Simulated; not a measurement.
# SnO6YCa2, r2SCAN: a self-consistent calculation at fixed positions

Program: an electronic-structure code (development build), plane waves with its own PAW datasets. The cell is a known structure type with other elements put in, at an estimated volume. It was generated, and needn't be a real material.

## Input

Lengths are in Å, energies in eV and positions fractional. Keys for the starting density, mixing and convergence are left out.

```yaml
crystal:
  lattice:
    - [0.0, 4.098572, 4.098572]
    - [4.098572, 0.0, 4.098572]
    - [4.098572, 4.098572, 0.0]
  atoms:
    - { symbol: Sn, position: [0.0, 0.0, 0.0] }
    - { symbol: O, position: [0.75, 0.25, 0.25] }
    - { symbol: O, position: [0.25, 0.75, 0.25] }
    - { symbol: O, position: [0.25, 0.75, 0.75] }
    - { symbol: O, position: [0.75, 0.25, 0.75] }
    - { symbol: O, position: [0.25, 0.25, 0.75] }
    - { symbol: O, position: [0.75, 0.75, 0.25] }
    - { symbol: "Y", position: [0.5, 0.5, 0.5] }
    - { symbol: Ca, position: [0.25, 0.25, 0.25] }
    - { symbol: Ca, position: [0.75, 0.75, 0.75] }
kpoints:
  mp_grid: { grid: [4, 4, 4], shift: [0.0, 0.0, 0.0] }
magnetization:
  spin_polarized: false
scf:
  occupations: { method: fermi_dirac, width: 0.0722 }
  lower_state_search: "off"
hamiltonian:
  pseudopotentials: { kind: paw }
  xc: r2scan
basis:
  ecutwfc: 500
```

## Result

- Free energy: -16962.0332 eV per cell, -1696.2033 eV per atom (its zero depends on the PAW datasets)
- Energy extrapolated to zero smearing: -16961.9826 eV per cell
- Valence electrons: 81
- k-points at the start of the run: 8
- Spin: not polarised

Electrons near each atom are the smooth valence density's integral over a sphere (radii in Å: Sn 1.40, O 0.95, Y 1.40, Ca 1.40). The spheres may overlap, only waves up to 11 Å⁻¹ are summed, and the values aren't ionic charges.

| Atom | Electrons |
|---|---|
| Sn 1 | 12.84 |
| O 2 | 5.73 |
| O 3 | 5.73 |
| O 4 | 5.73 |
| O 5 | 5.73 |
| O 6 | 5.73 |
| O 7 | 5.73 |
| Y 8 | 9.91 |
| Ca 9 | 8.21 |
| Ca 10 | 8.21 |

Long-wave Fourier components of the smooth valence density, as its integral over the cell times exp(-iG·r), in electrons:

| h k l | d, Å | Re | Im |
|---|---|---|---|
| 0 1 0 | 4.733 | 2.86 | 0.00 |
| 1 0 0 | 4.733 | 2.86 | 0.00 |
| 1 1 1 | 4.733 | 2.86 | 0.00 |
| 0 0 1 | 4.733 | 2.86 | 0.00 |
| 0 1 1 | 4.099 | 13.9 | 0.00 |
| 1 0 1 | 4.099 | 13.9 | 0.00 |
| 1 1 0 | 4.099 | 13.9 | 0.00 |
| 0 1 -1 | 2.898 | 14.8 | 0.00 |
| 1 0 -1 | 2.898 | 14.8 | 0.00 |
| 1 1 2 | 2.898 | 14.8 | 0.00 |
| 1 2 1 | 2.898 | 14.8 | 0.00 |
| 1 -1 0 | 2.898 | 14.8 | 0.00 |
| 2 1 1 | 2.898 | 14.8 | 0.00 |
| 0 2 1 | 2.471 | 2.61 | 0.00 |

This state isn't known to be the ground state.
